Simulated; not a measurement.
# Ni2O6La2, PBE +U: a self-consistent calculation at fixed positions

Program: an electronic-structure code (development build), plane waves with its own PAW datasets. The cell is a known structure type with other elements put in, at an estimated volume. It was generated, and needn't be a real material.

## Input

Lengths are in Å, energies in eV and positions fractional. Keys for the starting density, mixing and convergence are left out.

```yaml
crystal:
  lattice:
    - [3.856947, 0.0, 0.0]
    - [0.0, 3.856947, 0.0]
    - [0.0, 0.0, 7.713894]
  atoms:
    - { symbol: Ni, position: [0.0, 0.0, 0.0], spin: 3.0 }
    - { symbol: Ni, position: [0.0, 0.0, 0.5], spin: 3.0 }
    - { symbol: O, position: [0.5, 0.0, 0.0] }
    - { symbol: O, position: [0.5, 0.0, 0.5] }
    - { symbol: O, position: [0.0, 0.5, 0.0] }
    - { symbol: O, position: [0.0, 0.5, 0.5] }
    - { symbol: O, position: [0.0, 0.0, 0.25] }
    - { symbol: O, position: [0.0, 0.0, 0.75] }
    - { symbol: La, position: [0.5, 0.5, 0.25] }
    - { symbol: La, position: [0.5, 0.5, 0.75] }
kpoints:
  mp_grid: { grid: [5, 5, 3], shift: [0.5, 0.5, 0.0] }
magnetization:
  spin_polarized: true
scf:
  occupations: { method: fermi_dirac, width: 0.0791 }
hamiltonian:
  pseudopotentials: { kind: paw }
  xc: pbe
  hubbard:
    projectors: all-electron-ortho-atomic
    sites: [{ species: Ni, l: d, u_eff: 6.64 }]
basis:
  ecutwfc: 420
```

## Result

- Free energy: -27585.7016 eV per cell, -2758.5702 eV per atom (its zero depends on the PAW datasets)
- Energy extrapolated to zero smearing: -27585.6881 eV per cell
- Valence electrons: 94
- k-points at the start of the run: 12
- Spin: collinear
- Total spin moment of the cell: about 2.0 μB

Electrons near each atom are the smooth valence density's integral over a sphere (radii in Å: Ni 1.38, O 0.95, La 1.40). The spheres may overlap, only waves up to 11 Å⁻¹ are summed, and the values aren't ionic charges. The spin moments are the program's own, from other spheres that don't overlap.

| Atom | Electrons | Spin moment, μB |
|---|---|---|
| Ni 1 | 18.59 | 1.33 |
| Ni 2 | 18.59 | 1.33 |
| O 3 | 5.68 | -0.13 |
| O 4 | 5.68 | -0.13 |
| O 5 | 5.68 | -0.13 |
| O 6 | 5.68 | -0.13 |
| O 7 | 5.68 | -0.12 |
| O 8 | 5.68 | -0.12 |
| La 9 | 8.04 | 0.01 |
| La 10 | 8.04 | 0.01 |

Long-wave Fourier components of the smooth valence density, as its integral over the cell times exp(-iG·r), in electrons:

| h k l | d, Å | Re | Im |
|---|---|---|---|
| 0 0 2 | 3.857 | 28.4 | 0.00 |
| 0 1 0 | 3.857 | 28.4 | 0.00 |
| 1 0 0 | 3.857 | 28.4 | 0.00 |
| 0 1 2 | 2.727 | 23.8 | 0.00 |
| 0 1 -2 | 2.727 | 23.8 | 0.00 |
| 1 0 2 | 2.727 | 23.8 | 0.00 |
| 1 0 -2 | 2.727 | 23.8 | 0.00 |
| 1 1 0 | 2.727 | 23.8 | 0.00 |
| 1 -1 0 | 2.727 | 23.8 | 0.00 |
| 1 1 2 | 2.227 | -2.28 | 0.00 |
| 1 1 -2 | 2.227 | -2.28 | 0.00 |
| 1 -1 2 | 2.227 | -2.28 | 0.00 |
| 1 -1 -2 | 2.227 | -2.28 | 0.00 |
| 0 0 4 | 1.929 | 39.7 | 0.00 |

This state isn't known to be the ground state.
